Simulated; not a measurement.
# SiP, PBE: a self-consistent calculation at fixed positions

Program: an electronic-structure code (development build), plane waves with its own PAW datasets. The system is an isolated atom, molecule or cluster in a periodic box.

## Input

Lengths are in Å, energies in eV and positions fractional. Keys for the starting density, mixing and convergence are left out.

```yaml
crystal:
  lattice:
    - [5.860894, 0.0, 0.0]
    - [0.0, 8.62829, 0.0]
    - [0.0, 0.0, 9.420096]
  atoms:
    - { symbol: Si, position: [0.242138, 0.520635, 0.898687] }
    - { symbol: P, position: [0.331126, 0.567662, 0.662354] }
kpoints:
  mp_grid: { grid: [1, 1, 1], shift: [0.0, 0.0, 0.0] }
magnetization:
  spin_polarized: false
scf:
  occupations: { method: fermi_dirac }
  lower_state_search: "off"
hamiltonian:
  pseudopotentials: { kind: paw }
  xc: pbe
basis:
  ecutwfc: 420
```

## Result

- Free energy: -1386.9306 eV per cell, -693.4653 eV per atom (its zero depends on the PAW datasets)
- Energy extrapolated to zero smearing: -1386.8164 eV per cell
- Valence electrons: 9
- k-points at the start of the run: 1
- Spin: not polarised

Electrons near each atom are the smooth valence density's integral over a sphere (radii in Å: Si 1.40, P 1.39). The spheres may overlap, only waves up to 11 Å⁻¹ are summed, and the values aren't ionic charges.

| Atom | Electrons |
|---|---|
| Si 1 | 2.78 |
| P 2 | 4.03 |

Long-wave Fourier components of the smooth valence density, as its integral over the cell times exp(-iG·r), in electrons:

| h k l | d, Å | Re | Im |
|---|---|---|---|
| 0 0 1 | 9.420 | 0.31 | 5.88 |
| 0 1 0 | 8.628 | -7.32 | 2.26 |
| 0 1 1 | 6.363 | -2.01 | -5.32 |
| 0 1 -1 | 6.363 | 1.24 | 4.20 |
| 1 0 0 | 5.861 | -1.74 | -6.13 |
| 1 0 1 | 4.976 | 4.98 | -1.75 |
| 1 0 -1 | 4.976 | -3.02 | 1.02 |
| 1 1 0 | 4.848 | 2.89 | 4.36 |
| 1 -1 0 | 4.848 | -0.14 | 5.69 |
| 0 0 2 | 4.710 | -0.94 | -0.81 |
| 0 2 0 | 4.314 | 3.94 | -2.75 |
| 1 1 1 | 4.311 | -3.89 | 2.91 |
| 1 1 -1 | 4.311 | 1.61 | -1.49 |
| 1 -1 1 | 4.311 | -4.21 | 0.08 |

This state isn't known to be the ground state.
